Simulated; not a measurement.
# C2B4, PBEsol: a self-consistent calculation at fixed positions

Program: an electronic-structure code (development build), plane waves with its own PAW datasets. The cell is a known structure type with other elements put in, at an estimated volume. It was generated, and needn't be a real material.

## Input

Lengths are in Å, energies in eV and positions fractional. Keys for the starting density, mixing and convergence are left out.

```yaml
crystal:
  lattice:
    - [0.0, 2.848108, 0.0]
    - [2.848108, 0.0, 0.0]
    - [1.424054, 1.424054, -4.516343]
  atoms:
    - { symbol: C, position: [0.0, 0.0, 0.0] }
    - { symbol: C, position: [0.75, 0.25, 0.5] }
    - { symbol: B, position: [0.414, 0.414, 0.172] }
    - { symbol: B, position: [0.164, 0.664, 0.672] }
    - { symbol: B, position: [0.336, 0.836, 0.328] }
    - { symbol: B, position: [0.586, 0.586, 0.828] }
kpoints:
  mp_grid: { grid: [7, 7, 4], shift: [0.5, 0.5, 0.5] }
magnetization:
  spin_polarized: false
scf:
  occupations: { method: cold, width: 0.0714 }
  lower_state_search: "off"
hamiltonian:
  pseudopotentials: { kind: paw }
  xc: pbesol
basis:
  ecutwfc: 420
```

## Result

- Free energy: -1090.7102 eV per cell, -181.7850 eV per atom (its zero depends on the PAW datasets)
- Energy extrapolated to zero smearing: -1090.7095 eV per cell
- Valence electrons: 20
- k-points at the start of the run: 56
- Spin: not polarised

Electrons near each atom are the smooth valence density's integral over a sphere (radii in Å: C 1.06, B 1.15). The spheres may overlap, only waves up to 11 Å⁻¹ are summed, and the values aren't ionic charges.

| Atom | Electrons |
|---|---|
| C 1 | 3.54 |
| C 2 | 3.54 |
| B 3 | 3.79 |
| B 4 | 3.79 |
| B 5 | 3.79 |
| B 6 | 3.79 |

Long-wave Fourier components of the smooth valence density, as its integral over the cell times exp(-iG·r), in electrons:

| h k l | d, Å | Re | Im |
|---|---|---|---|
| 0 1 0 | 2.716 | -0.15 | 0.15 |
| 0 1 1 | 2.716 | -0.15 | -0.15 |
| 1 0 0 | 2.716 | -0.15 | -0.15 |
| 1 0 1 | 2.716 | -0.15 | 0.15 |
| 0 0 2 | 2.258 | 1.19 | 0.00 |
| 0 1 2 | 2.069 | 1.32 | -1.32 |
| 0 1 -1 | 2.069 | 1.32 | 1.32 |
| 1 0 2 | 2.069 | 1.32 | 1.32 |
| 1 0 -1 | 2.069 | 1.32 | -1.32 |
| 1 1 0 | 1.839 | 2.64 | 0.00 |
| 1 1 2 | 1.839 | 2.64 | 0.00 |
| 1 -1 1 | 1.839 | 2.64 | 0.00 |
| 1 -1 -1 | 1.839 | 2.64 | 0.00 |
| 0 1 3 | 1.526 | 0.47 | 0.47 |

This state isn't known to be the ground state.
